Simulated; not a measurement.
# Sb4As2S3, PBE: a self-consistent calculation at fixed positions

Program: an electronic-structure code (development build), plane waves with its own PAW datasets. The cell is a crystal's, with a point defect. It was generated, and needn't be a real material.

## Input

Lengths are in Å, energies in eV and positions fractional. Keys for the starting density, mixing and convergence are left out.

```yaml
crystal:
  lattice:
    - [0.010648, 3.957805, 0.005233]
    - [5.513036, -1.964446, -0.067119]
    - [0.092471, 1.963842, -11.309785]
  atoms:
    - { symbol: Sb, position: [0.931455, 0.73649, 0.818117] }
    - { symbol: Sb, position: [0.044671, 0.258407, 0.178002] }
    - { symbol: Sb, position: [0.831447, 0.228113, 0.604921] }
    - { symbol: Sb, position: [0.164638, 0.776565, 0.402467] }
    - { symbol: As, position: [0.389406, 0.779267, 0.985189] }
    - { symbol: As, position: [0.592648, 0.214587, 0.017353] }
    - { symbol: S, position: [0.198883, 0.190749, 0.762648] }
    - { symbol: S, position: [0.79472, 0.795938, 0.248967] }
    - { symbol: S, position: [0.604485, 0.791988, 0.586824] }
kpoints:
  mp_grid: { grid: [5, 3, 2], shift: [0.0, 0.5, 0.5] }
magnetization:
  spin_polarized: false
scf:
  occupations: { method: methfessel_paxton, width: 0.2716 }
  lower_state_search: "off"
hamiltonian:
  pseudopotentials: { kind: paw }
  xc: pbe
basis:
  ecutwfc: 420
```

## Result

- Free energy: -38356.3394 eV per cell, -4261.8155 eV per atom (its zero depends on the PAW datasets)
- Energy extrapolated to zero smearing: -38356.3468 eV per cell
- Valence electrons: 108
- k-points at the start of the run: 15
- Spin: not polarised

Electrons near each atom are the smooth valence density's integral over a sphere (radii in Å: Sb 1.40, As 1.40, S 1.32). The spheres may overlap, only waves up to 11 Å⁻¹ are summed, and the values aren't ionic charges.

| Atom | Electrons |
|---|---|
| Sb 1 | 12.96 |
| Sb 2 | 12.96 |
| Sb 3 | 12.94 |
| Sb 4 | 12.93 |
| As 5 | 13.95 |
| As 6 | 13.99 |
| S 7 | 5.25 |
| S 8 | 5.26 |
| S 9 | 5.29 |

Long-wave Fourier components of the smooth valence density, as its integral over the cell times exp(-iG·r), in electrons:

| h k l | d, Å | Re | Im |
|---|---|---|---|
| 0 0 1 | 11.311 | 13.7 | 3.33 |
| 0 0 2 | 5.655 | 9.97 | -4.59 |
| 0 1 0 | 5.518 | 11.6 | 4.82 |
| 0 1 1 | 4.997 | -3.36 | -4.13 |
| 0 1 -1 | 4.921 | 4.53 | -4.79 |
| 0 1 2 | 3.988 | -32.7 | 1.40 |
| 0 1 -2 | 3.912 | 41.5 | 3.00 |
| 0 0 3 | 3.770 | 7.84 | 1.83 |
| 1 0 1 | 3.684 | -25.7 | -3.75 |
| 1 0 0 | 3.680 | 10.6 | 2.64 |
| 1 -1 0 | 3.675 | -18.8 | 2.28 |
| 1 -1 1 | 3.664 | 4.85 | -1.11 |
| 1 0 2 | 3.350 | -12.9 | 0.20 |
| 1 -1 -1 | 3.348 | -9.05 | -3.36 |

This state isn't known to be the ground state.
